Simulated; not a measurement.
# S4Nd4, r2SCAN: a self-consistent calculation at fixed positions

Program: an electronic-structure code (development build), plane waves with its own PAW datasets. The cell is strained, with displaced atoms. It was generated, and needn't be a real material.

## Input

Lengths are in Å, energies in eV and positions fractional. Keys for the starting density, mixing and convergence are left out.

```yaml
crystal:
  lattice:
    - [-2.812928, 0.004413, 2.826334]
    - [2.821518, -5.600083, 2.826098]
    - [2.778695, 5.566086, 2.800928]
  atoms:
    - { symbol: S, position: [0.008587, 0.262097, 0.726276] }
    - { symbol: S, position: [0.045524, 0.760771, 0.255203] }
    - { symbol: S, position: [0.526265, 0.23819, 0.242074] }
    - { symbol: S, position: [0.443329, 0.778133, 0.761885] }
    - { symbol: Nd, position: [0.967281, 0.941854, 0.996762] }
    - { symbol: Nd, position: [0.988906, 0.473727, 0.467739] }
    - { symbol: Nd, position: [0.446786, 0.017437, 0.499641] }
    - { symbol: Nd, position: [0.465345, 0.533276, 0.031768] }
kpoints:
  mp_grid: { grid: [5, 3, 3], shift: [0.5, 0.0, 0.5] }
magnetization:
  spin_polarized: false
scf:
  occupations: { method: fermi_dirac }
  lower_state_search: standard
hamiltonian:
  pseudopotentials: { kind: paw }
  xc: r2scan
basis:
  ecutwfc: 500
```

## Result

- Free energy: -33009.6713 eV per cell, -4126.2089 eV per atom (its zero depends on the PAW datasets)
- Energy extrapolated to zero smearing: -33009.0586 eV per cell
- Valence electrons: 80
- k-points at the start of the run: 23
- Spin: not polarised

Electrons near each atom are the smooth valence density's integral over a sphere (radii in Å: S 1.32, Nd 1.40). The spheres may overlap, only waves up to 11 Å⁻¹ are summed, and the values aren't ionic charges.

| Atom | Electrons |
|---|---|
| S 1 | 5.52 |
| S 2 | 5.78 |
| S 3 | 5.58 |
| S 4 | 5.59 |
| Nd 5 | 11.79 |
| Nd 6 | 11.66 |
| Nd 7 | 11.72 |
| Nd 8 | 11.70 |

Long-wave Fourier components of the smooth valence density, as its integral over the cell times exp(-iG·r), in electrons:

| h k l | d, Å | Re | Im |
|---|---|---|---|
| 0 1 0 | 6.496 | 0.82 | 3.34 |
| 0 0 1 | 6.444 | -0.27 | -4.51 |
| 0 1 -1 | 5.583 | -0.50 | 5.54 |
| 1 0 0 | 3.987 | 0.64 | -4.46 |
| 0 1 1 | 3.969 | -0.33 | 11.4 |
| 1 1 0 | 3.402 | 0.81 | 0.55 |
| 1 0 1 | 3.399 | -0.38 | 2.33 |
| 1 -1 0 | 3.394 | -3.27 | -0.87 |
| 1 0 -1 | 3.383 | -1.70 | 1.51 |
| 0 2 -1 | 3.381 | 0.06 | 3.80 |
| 0 1 -2 | 3.359 | 1.09 | 1.72 |
| 1 -1 1 | 3.248 | 16.2 | 4.00 |
| 0 2 0 | 3.248 | 13.9 | 4.19 |
| 1 1 -1 | 3.241 | 15.7 | 8.61 |

This state isn't known to be the ground state.
